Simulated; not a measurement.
# Mo4B2, HSE06: a self-consistent calculation at fixed positions

Program: an electronic-structure code (development build), plane waves with its own PAW datasets. The cell is strained, with displaced atoms. It was generated, and needn't be a real material.

## Input

Lengths are in Å, energies in eV and positions fractional. Keys for the starting density, mixing and convergence are left out.

```yaml
crystal:
  lattice:
    - [-2.814808, 2.807068, 2.388822]
    - [2.794982, -2.795394, 2.35195]
    - [2.796173, 2.776759, -2.375157]
  atoms:
    - { symbol: Mo, position: [0.674061, 0.184541, 0.864993] }
    - { symbol: Mo, position: [0.190466, 0.357359, 0.501577] }
    - { symbol: Mo, position: [0.33384, 0.835302, 0.153589] }
    - { symbol: Mo, position: [0.803448, 0.655212, 0.478826] }
    - { symbol: B, position: [0.256048, 0.26224, 0.021822] }
    - { symbol: B, position: [0.74669, 0.757557, 0.988656] }
kpoints:
  mp_grid: { grid: [3, 3, 3], shift: [0, 0, 0] }
magnetization:
  spin_polarized: false
scf:
  occupations: { method: fermi_dirac }
hamiltonian:
  pseudopotentials: { kind: paw }
  xc: hse06
basis:
  ecutwfc: 420
```

## Result

The hybrid ran on the mesh above. Its free energy and density were then corrected to a 5×5×5 mesh, by adding the change that a PBE run showed between the two meshes.

- Free energy: -20145.4084 eV per cell, -3357.5681 eV per atom (its zero depends on the PAW datasets)
- Valence electrons: 62
- k-points at the start of the run: 14
- Spin: not polarised

Electrons near each atom are the smooth valence density's integral over a sphere (radii in Å: Mo 1.40, B 1.15). The spheres may overlap, only waves up to 11 Å⁻¹ are summed, and the values aren't ionic charges.

| Atom | Electrons |
|---|---|
| Mo 1 | 12.95 |
| Mo 2 | 12.94 |
| Mo 3 | 12.93 |
| Mo 4 | 12.96 |
| B 5 | 3.08 |
| B 6 | 3.04 |

Long-wave Fourier components of the smooth valence density, as the integral over the cell of the density times exp(-iG·r), in electrons:

| h k l | d, Å | Re | Im |
|---|---|---|---|
| 1 -1 0 | 3.964 | -5.03 | 0.10 |
| 0 0 1 | 3.938 | -3.63 | -2.04 |
| 1 0 -1 | 3.631 | -0.09 | 0.58 |
| 1 0 0 | 3.623 | -2.59 | 0.35 |
| 0 1 -1 | 3.605 | 2.39 | -0.98 |
| 0 1 0 | 3.601 | -2.60 | -0.10 |
| 1 -1 -1 | 2.796 | -13.6 | -0.62 |
| 1 -1 1 | 2.792 | -14.6 | -0.82 |
| 1 1 -1 | 2.370 | 20.6 | -1.17 |
| 2 -1 -1 | 2.225 | -13.8 | -0.42 |
| 2 -1 0 | 2.222 | 15.1 | 0.84 |
| 1 0 -2 | 2.211 | 14.8 | 0.41 |
| 1 -2 1 | 2.207 | 14.7 | 1.82 |
| 1 -2 0 | 2.207 | -14.4 | -1.42 |

This state isn't known to be the ground state.
